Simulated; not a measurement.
# Sr3P2O8, r2SCAN: a self-consistent calculation at fixed positions

Program: an electronic-structure code (development build), plane waves with its own PAW datasets. The cell is strained, with displaced atoms. It was generated, and needn't be a real material.

## Input

Lengths are in Å, energies in eV and positions fractional. Keys for the starting density, mixing and convergence are left out.

```yaml
crystal:
  lattice:
    - [2.670475, 4.6323, 0.033876]
    - [-2.627274, 4.607358, 0.022178]
    - [-8.2e-05, -3.040271, 6.483105]
  atoms:
    - { symbol: Sr, position: [0.004719, 0.994575, 0.991523] }
    - { symbol: Sr, position: [0.788173, 0.791307, 0.373822] }
    - { symbol: Sr, position: [0.211461, 0.191079, 0.616361] }
    - { symbol: P, position: [0.594917, 0.587209, 0.785376] }
    - { symbol: P, position: [0.428357, 0.414607, 0.230669] }
    - { symbol: O, position: [0.683995, 0.654358, 0.014495] }
    - { symbol: O, position: [0.327253, 0.323537, 0.986236] }
    - { symbol: O, position: [0.72006, 0.265194, 0.69814] }
    - { symbol: O, position: [0.722883, 0.707255, 0.706742] }
    - { symbol: O, position: [0.253414, 0.724091, 0.697351] }
    - { symbol: O, position: [0.256426, 0.757836, 0.309242] }
    - { symbol: O, position: [0.748314, 0.274549, 0.295633] }
    - { symbol: O, position: [0.275839, 0.275093, 0.295804] }
kpoints:
  mp_grid: { grid: [4, 4, 3], shift: [0.0, 0.5, 0.5] }
magnetization:
  spin_polarized: false
scf:
  occupations: { method: gaussian, width: 0.0929 }
  lower_state_search: "off"
hamiltonian:
  pseudopotentials: { kind: paw }
  xc: r2scan
basis:
  ecutwfc: 500
```

## Result

- Free energy: -16751.3706 eV per cell, -1288.5670 eV per atom (its zero depends on the PAW datasets)
- Energy extrapolated to zero smearing: -16751.3706 eV per cell
- Valence electrons: 88
- k-points at the start of the run: 24
- Spin: not polarised

Electrons near each atom are the smooth valence density's integral over a sphere (radii in Å: Sr 1.40, P 1.39, O 0.95). The spheres may overlap, only waves up to 11 Å⁻¹ are summed, and the values aren't ionic charges.

| Atom | Electrons |
|---|---|
| Sr 1 | 8.05 |
| Sr 2 | 8.08 |
| Sr 3 | 8.08 |
| P 4 | 10.90 |
| P 5 | 9.74 |
| O 6 | 6.00 |
| O 7 | 5.87 |
| O 8 | 6.06 |
| O 9 | 6.04 |
| O 10 | 5.95 |
| O 11 | 5.94 |
| O 12 | 6.05 |
| O 13 | 5.90 |

Long-wave Fourier components of the smooth valence density, as the integral over the cell of the density times exp(-iG·r), in electrons:

| h k l | d, Å | Re | Im |
|---|---|---|---|
| 0 0 1 | 6.501 | -1.41 | 0.08 |
| 1 0 0 | 4.500 | -2.91 | 0.16 |
| 1 1 -1 | 4.483 | -5.18 | -0.47 |
| 0 1 0 | 4.458 | -3.74 | -0.03 |
| 1 1 0 | 4.194 | 3.34 | -1.55 |
| 1 0 -1 | 4.155 | 2.82 | 1.35 |
| 0 1 -1 | 4.140 | 2.11 | 0.22 |
| 1 0 1 | 3.368 | -3.52 | 0.49 |
| 0 1 1 | 3.341 | -4.93 | -0.83 |
| 1 1 -2 | 3.333 | -3.36 | 0.00 |
| 0 0 2 | 3.251 | -11.6 | 0.95 |
| 1 1 1 | 2.998 | 8.48 | 0.87 |
| 0 1 -2 | 2.966 | 9.26 | -0.78 |
| 1 0 -2 | 2.965 | 7.95 | -1.89 |

This state isn't known to be the ground state.
